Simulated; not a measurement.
# PrNiGa3, a composed functional: a self-consistent calculation at fixed positions

Program: an electronic-structure code (development build), plane waves with its own PAW datasets. The cell is a known structure type with other elements put in, then strained and with its atoms displaced. It was generated, and needn't be a real material.

## Input

Lengths are in Å, energies in eV and positions fractional. Keys for the starting density, mixing and convergence are left out.

```yaml
crystal:
  lattice:
    - [-0.014606, 4.158362, -0.021699]
    - [4.216619, -0.014606, 0.004465]
    - [2.095561, 2.098341, -5.150808]
  atoms:
    - { symbol: Pr, position: [0.073717, 0.11034, 0.722086] }
    - { symbol: Ni, position: [0.446894, 0.478256, 0.009857] }
    - { symbol: Ga, position: [0.867385, 0.345035, 0.281081] }
    - { symbol: Ga, position: [0.421346, 0.891184, 0.231629] }
    - { symbol: Ga, position: [0.776137, 0.714112, 0.49299] }
kpoints:
  mp_grid: { grid: [5, 5, 4], shift: [0.5, 0.5, 0.0] }
magnetization:
  spin_polarized: false
scf:
  occupations: { method: fermi_dirac, width: 0.1293 }
  lower_state_search: "off"
hamiltonian:
  pseudopotentials: { kind: paw }
  xc: { exchange: pbe, correlation: lda }
basis:
  ecutwfc: 420
```

## Result

- Free energy: -24325.2027 eV per cell, -4865.0405 eV per atom (its zero depends on the PAW datasets)
- Energy extrapolated to zero smearing: -24324.8667 eV per cell
- Valence electrons: 70
- k-points at the start of the run: 51
- Spin: not polarised

Electrons near each atom are the smooth valence density's integral over a sphere (radii in Å: Pr 1.40, Ni 1.38, Ga 1.40). The spheres may overlap, only waves up to 11 Å⁻¹ are summed, and the values aren't ionic charges.

| Atom | Electrons |
|---|---|
| Pr 1 | 10.45 |
| Ni 2 | 17.73 |
| Ga 3 | 12.45 |
| Ga 4 | 12.35 |
| Ga 5 | 12.53 |

Long-wave Fourier components of the smooth valence density, as its integral over the cell times exp(-iG·r), in electrons:

| h k l | d, Å | Re | Im |
|---|---|---|---|
| 0 0 1 | 5.142 | 2.43 | -14.5 |
| 0 1 0 | 3.904 | -9.33 | 1.09 |
| 0 1 1 | 3.898 | -8.51 | -4.31 |
| 1 0 1 | 3.869 | -13.6 | -6.87 |
| 1 0 0 | 3.841 | -8.01 | 4.58 |
| 1 -1 0 | 2.971 | 9.14 | 3.48 |
| 1 1 1 | 2.950 | 8.16 | 11.5 |
| 0 1 -1 | 2.663 | -11.3 | -10.1 |
| 1 0 2 | 2.659 | -17.8 | 8.33 |
| 0 1 2 | 2.657 | -17.9 | 7.42 |
| 1 0 -1 | 2.632 | -20.4 | -20.4 |
| 1 -1 1 | 2.582 | 6.26 | 24.8 |
| 0 0 2 | 2.571 | 1.00 | -1.11 |
| 1 1 2 | 2.566 | 3.21 | 22.6 |

This state isn't known to be the ground state.
